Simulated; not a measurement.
# KCl4, a composed functional: a self-consistent calculation at fixed positions

Program: an electronic-structure code (development build), plane waves with its own PAW datasets. The system is an isolated atom, molecule or cluster in a periodic box.

## Input

Lengths are in Å, energies in eV and positions fractional. Keys for the starting density, mixing and convergence are left out.

```yaml
crystal:
  lattice:
    - [10.928596, 0.0, 0.0]
    - [0.0, 10.928596, 0.0]
    - [0.0, 0.0, 10.928596]
  atoms:
    - { symbol: K, position: [0.5, 0.5, 0.5] }
    - { symbol: Cl, position: [0.661622403, 0.661622403, 0.661622403] }
    - { symbol: Cl, position: [0.661622403, 0.338377597, 0.338377597] }
    - { symbol: Cl, position: [0.338377597, 0.661622403, 0.338377597] }
    - { symbol: Cl, position: [0.338377597, 0.338377597, 0.661622403] }
kpoints:
  mp_grid: { grid: [1, 1, 1], shift: [0.0, 0.0, 0.0] }
magnetization:
  spin_polarized: false
scf:
  occupations: { method: fermi_dirac }
  lower_state_search: "off"
hamiltonian:
  pseudopotentials: { kind: paw }
  xc: { exchange: r2scan, correlation: pbesol }
total_charge: -1
basis:
  ecutwfc: 500
```

## Result

- Free energy: -5898.0109 eV per cell, -1179.6022 eV per atom (its zero depends on the PAW datasets)
- Energy extrapolated to zero smearing: -5897.6787 eV per cell
- Valence electrons: 38
- k-points at the start of the run: 1
- Spin: not polarised

Electrons near each atom are the smooth valence density's integral over a sphere (radii in Å: K 1.40, Cl 1.28). The spheres may overlap, only waves up to 11 Å⁻¹ are summed, and the values aren't ionic charges.

| Atom | Electrons |
|---|---|
| K 1 | 7.82 |
| Cl 2 | 6.06 |
| Cl 3 | 6.06 |
| Cl 4 | 6.06 |
| Cl 5 | 6.06 |

Long-wave Fourier components of the smooth valence density, as its integral over the cell times exp(-iG·r), in electrons:

| h k l | d, Å | Re | Im |
|---|---|---|---|
| 0 0 1 | 10.929 | -22.7 | 0.00 |
| 0 1 0 | 10.929 | -22.7 | 0.00 |
| 1 0 0 | 10.929 | -22.7 | 0.00 |
| 0 1 1 | 7.728 | 15.0 | 0.00 |
| 0 1 -1 | 7.728 | 15.0 | 0.00 |
| 1 0 1 | 7.728 | 15.0 | 0.00 |
| 1 0 -1 | 7.728 | 15.0 | 0.00 |
| 1 1 0 | 7.728 | 15.0 | 0.00 |
| 1 -1 0 | 7.728 | 15.0 | 0.00 |
| 1 1 1 | 6.310 | -11.0 | -15.2 |
| 1 1 -1 | 6.310 | -11.0 | 15.2 |
| 1 -1 1 | 6.310 | -11.0 | 15.2 |
| 1 -1 -1 | 6.310 | -11.0 | -15.2 |
| 0 0 2 | 5.464 | -3.29 | 0.00 |

This state isn't known to be the ground state.
